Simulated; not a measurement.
# Au4Pb2S4, PBE: a self-consistent calculation at fixed positions

Program: an electronic-structure code (development build), plane waves with its own PAW datasets. The cell is a known structure type with other elements put in, at an estimated volume. It was generated, and needn't be a real material.

## Input

Lengths are in Å, energies in eV and positions fractional. Keys for the starting density, mixing and convergence are left out.

```yaml
crystal:
  lattice:
    - [3.329354, 0.0, 0.0]
    - [1.664677, -5.849052, 0.0]
    - [0.0, 0.0, -11.540607]
  atoms:
    - { symbol: Au, position: [0.22403, 0.55194, 0.75] }
    - { symbol: Au, position: [0.77597, 0.44806, 0.25] }
    - { symbol: Au, position: [0.0, 0.0, 0.0] }
    - { symbol: Au, position: [0.0, 0.0, 0.5] }
    - { symbol: Pb, position: [0.47665, 0.0467, 0.75] }
    - { symbol: Pb, position: [0.52335, 0.9533, 0.25] }
    - { symbol: S, position: [0.20138, 0.59724, 0.95605] }
    - { symbol: S, position: [0.79862, 0.40276, 0.45605] }
    - { symbol: S, position: [0.79862, 0.40276, 0.04395] }
    - { symbol: S, position: [0.20138, 0.59724, 0.54395] }
kpoints:
  mp_grid: { grid: [6, 3, 2], shift: [0.0, 0.5, 0.5] }
magnetization:
  spin_polarized: false
scf:
  occupations: { method: methfessel_paxton, width: 0.015 }
  lower_state_search: "off"
hamiltonian:
  pseudopotentials: { kind: paw }
  xc: pbe
basis:
  ecutwfc: 420
```

## Result

- Free energy: -80015.4287 eV per cell, -8001.5429 eV per atom (its zero depends on the PAW datasets)
- Energy extrapolated to zero smearing: -80015.4286 eV per cell
- Valence electrons: 128
- k-points at the start of the run: 10
- Spin: not polarised

Electrons near each atom are the smooth valence density's integral over a sphere (radii in Å: Au 1.40, Pb 1.40, S 1.32). The spheres may overlap, only waves up to 11 Å⁻¹ are summed, and the values aren't ionic charges.

| Atom | Electrons |
|---|---|
| Au 1 | 17.85 |
| Au 2 | 17.85 |
| Au 3 | 17.81 |
| Au 4 | 17.81 |
| Pb 5 | 11.92 |
| Pb 6 | 11.92 |
| S 7 | 5.47 |
| S 8 | 5.47 |
| S 9 | 5.47 |
| S 10 | 5.47 |

Long-wave Fourier components of the smooth valence density, as its integral over the cell times exp(-iG·r), in electrons:

| h k l | d, Å | Re | Im |
|---|---|---|---|
| 0 1 0 | 5.849 | 8.35 | 0.00 |
| 0 0 2 | 5.770 | -6.94 | 0.00 |
| 0 1 1 | 5.217 | -6.69 | 0.00 |
| 0 1 -1 | 5.217 | 6.69 | 0.00 |
| 0 1 2 | 4.108 | 27.5 | 0.00 |
| 0 1 -2 | 4.108 | 27.5 | 0.00 |
| 0 1 3 | 3.214 | -1.45 | 0.00 |
| 0 1 -3 | 3.214 | 1.45 | 0.00 |
| 1 0 0 | 3.202 | 16.4 | 0.00 |
| 1 1 0 | 3.202 | 16.4 | 0.00 |
| 1 0 1 | 3.086 | 28.6 | 0.00 |
| 1 0 -1 | 3.086 | -28.6 | 0.00 |
| 1 1 1 | 3.086 | -28.6 | 0.00 |
| 1 1 -1 | 3.086 | 28.6 | 0.00 |

This state isn't known to be the ground state.
